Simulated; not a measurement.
# Yb2N4H8, PBE: a self-consistent calculation at fixed positions

Program: an electronic-structure code (development build), plane waves with its own PAW datasets. The cell is strained, with displaced atoms. It was generated, and needn't be a real material.

## Input

Lengths are in Å, energies in eV and positions fractional. Keys for the starting density, mixing and convergence are left out.

```yaml
crystal:
  lattice:
    - [-0.058167, 5.212394, 0.023215]
    - [5.254145, -0.058167, -0.020377]
    - [2.618407, 2.553851, -5.312408]
  atoms:
    - { symbol: Yb, position: [0.03256, 0.028675, 0.987142] }
    - { symbol: Yb, position: [0.731094, 0.256344, 0.507052] }
    - { symbol: "N", position: [0.242002, 0.271893, 0.503148] }
    - { symbol: "N", position: [0.99257, 0.494596, 0.997334] }
    - { symbol: "N", position: [0.498851, 0.01177, 0.009121] }
    - { symbol: "N", position: [0.750136, 0.759552, 0.502882] }
    - { symbol: H, position: [0.297585, 0.454973, 0.40396] }
    - { symbol: H, position: [0.211559, 0.564366, 0.892263] }
    - { symbol: H, position: [0.30649, 0.164903, 0.362643] }
    - { symbol: H, position: [0.910075, 0.545121, 0.885048] }
    - { symbol: H, position: [0.464609, 0.104453, 0.10772] }
    - { symbol: H, position: [0.515906, 0.67446, 0.624028] }
    - { symbol: H, position: [0.445952, 0.77915, 0.124213] }
    - { symbol: H, position: [0.854983, 0.725768, 0.625543] }
kpoints:
  mp_grid: { grid: [4, 4, 4], shift: [0.0, 0.0, 0.5] }
magnetization:
  spin_polarized: false
scf:
  occupations: { method: fermi_dirac }
  lower_state_search: "off"
hamiltonian:
  pseudopotentials: { kind: paw }
  xc: pbe
basis:
  ecutwfc: 420
```

## Result

- Free energy: -29258.3195 eV per cell, -2089.8800 eV per atom (its zero depends on the PAW datasets)
- Energy extrapolated to zero smearing: -29258.2511 eV per cell
- Valence electrons: 76
- k-points at the start of the run: 32
- Spin: not polarised

Electrons near each atom are the smooth valence density's integral over a sphere (radii in Å: Yb 1.40, N 1.02, H 0.66). The spheres may overlap, only waves up to 11 Å⁻¹ are summed, and the values aren't ionic charges.

| Atom | Electrons |
|---|---|
| Yb 1 | 22.04 |
| Yb 2 | 22.01 |
| N 3 | 5.24 |
| N 4 | 5.31 |
| N 5 | 5.28 |
| N 6 | 5.06 |
| H 7 | 1.29 |
| H 8 | 0.94 |
| H 9 | 0.72 |
| H 10 | 1.15 |
| H 11 | 1.19 |
| H 12 | 0.81 |
| H 13 | 0.83 |
| H 14 | 0.86 |

Long-wave Fourier components of the smooth valence density, as its integral over the cell times exp(-iG·r), in electrons:

| h k l | d, Å | Re | Im |
|---|---|---|---|
| 0 0 1 | 5.314 | 0.06 | 2.62 |
| 0 1 1 | 4.723 | 20.5 | 15.8 |
| 1 0 0 | 4.695 | 16.1 | 14.6 |
| 0 1 0 | 4.695 | 17.2 | -22.8 |
| 1 0 1 | 4.663 | 19.8 | -20.3 |
| 1 -1 0 | 3.741 | 0.11 | -2.54 |
| 1 1 1 | 3.659 | -1.06 | -6.68 |
| 1 -1 -1 | 3.076 | 16.7 | -0.03 |
| 1 -1 1 | 3.042 | 16.8 | 1.80 |
| 1 1 0 | 3.015 | 15.9 | -4.15 |
| 1 1 2 | 3.013 | 17.1 | -2.74 |
| 0 1 2 | 2.947 | 15.1 | -18.8 |
| 1 0 -1 | 2.942 | 19.4 | -22.0 |
| 0 1 -1 | 2.927 | 17.3 | 13.3 |

This state isn't known to be the ground state.
